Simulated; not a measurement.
# Tl3AsS3, r2SCAN: a self-consistent calculation at fixed positions

Program: an electronic-structure code (development build), plane waves with its own PAW datasets. The cell is strained, with displaced atoms. It was generated, and needn't be a real material.

## Input

Lengths are in Å, energies in eV and positions fractional. Keys for the starting density, mixing and convergence are left out.

```yaml
crystal:
  lattice:
    - [5.964101, 0.211629, -0.071601]
    - [-1.427353, 5.781445, 0.228754]
    - [-1.77134, -2.061871, 4.960669]
  atoms:
    - { symbol: Tl, position: [0.999807, 0.990769, 0.608578] }
    - { symbol: Tl, position: [0.613436, 0.005632, 0.003049] }
    - { symbol: Tl, position: [0.980418, 0.616631, 0.993149] }
    - { symbol: As, position: [0.443484, 0.444821, 0.446933] }
    - { symbol: S, position: [0.437506, 0.429053, 0.062902] }
    - { symbol: S, position: [0.072929, 0.435955, 0.440195] }
    - { symbol: S, position: [0.423896, 0.064319, 0.440592] }
kpoints:
  mp_grid: { grid: [4, 4, 4], shift: [0.0, 0.0, 0.5] }
magnetization:
  spin_polarized: false
scf:
  occupations: { method: gaussian, width: 0.076 }
  lower_state_search: "off"
hamiltonian:
  pseudopotentials: { kind: paw }
  xc: r2scan
basis:
  ecutwfc: 500
```

## Result

- Free energy: -41960.1335 eV per cell, -5994.3048 eV per atom (its zero depends on the PAW datasets)
- Energy extrapolated to zero smearing: -41960.1335 eV per cell
- Valence electrons: 72
- k-points at the start of the run: 32
- Spin: not polarised

Electrons near each atom are the smooth valence density's integral over a sphere (radii in Å: Tl 1.40, As 1.40, S 1.32). The spheres may overlap, only waves up to 11 Å⁻¹ are summed, and the values aren't ionic charges.

| Atom | Electrons |
|---|---|
| Tl 1 | 11.19 |
| Tl 2 | 11.20 |
| Tl 3 | 11.20 |
| As 4 | 14.42 |
| S 5 | 5.42 |
| S 6 | 5.39 |
| S 7 | 5.35 |

Long-wave Fourier components of the smooth valence density, as its integral over the cell times exp(-iG·r), in electrons:

| h k l | d, Å | Re | Im |
|---|---|---|---|
| 0 1 0 | 5.483 | -3.39 | -2.88 |
| 1 0 0 | 5.334 | -3.61 | -2.39 |
| 0 0 1 | 5.008 | -3.91 | -2.56 |
| 1 0 -1 | 4.740 | 5.40 | 1.73 |
| 1 -1 0 | 4.620 | 6.88 | -1.96 |
| 0 1 -1 | 4.550 | 6.33 | 0.22 |
| 1 1 -1 | 3.664 | -21.6 | 1.78 |
| 1 -1 -1 | 3.513 | -21.5 | -2.57 |
| 1 1 0 | 3.334 | -0.40 | 19.1 |
| 1 -1 1 | 3.289 | -19.6 | 0.75 |
| 0 1 1 | 3.195 | -0.12 | 17.0 |
| 1 0 1 | 3.078 | 0.27 | 19.1 |
| 2 0 -1 | 2.893 | -8.46 | -9.58 |
| 0 2 -1 | 2.848 | -9.18 | -11.3 |

This state isn't known to be the ground state.
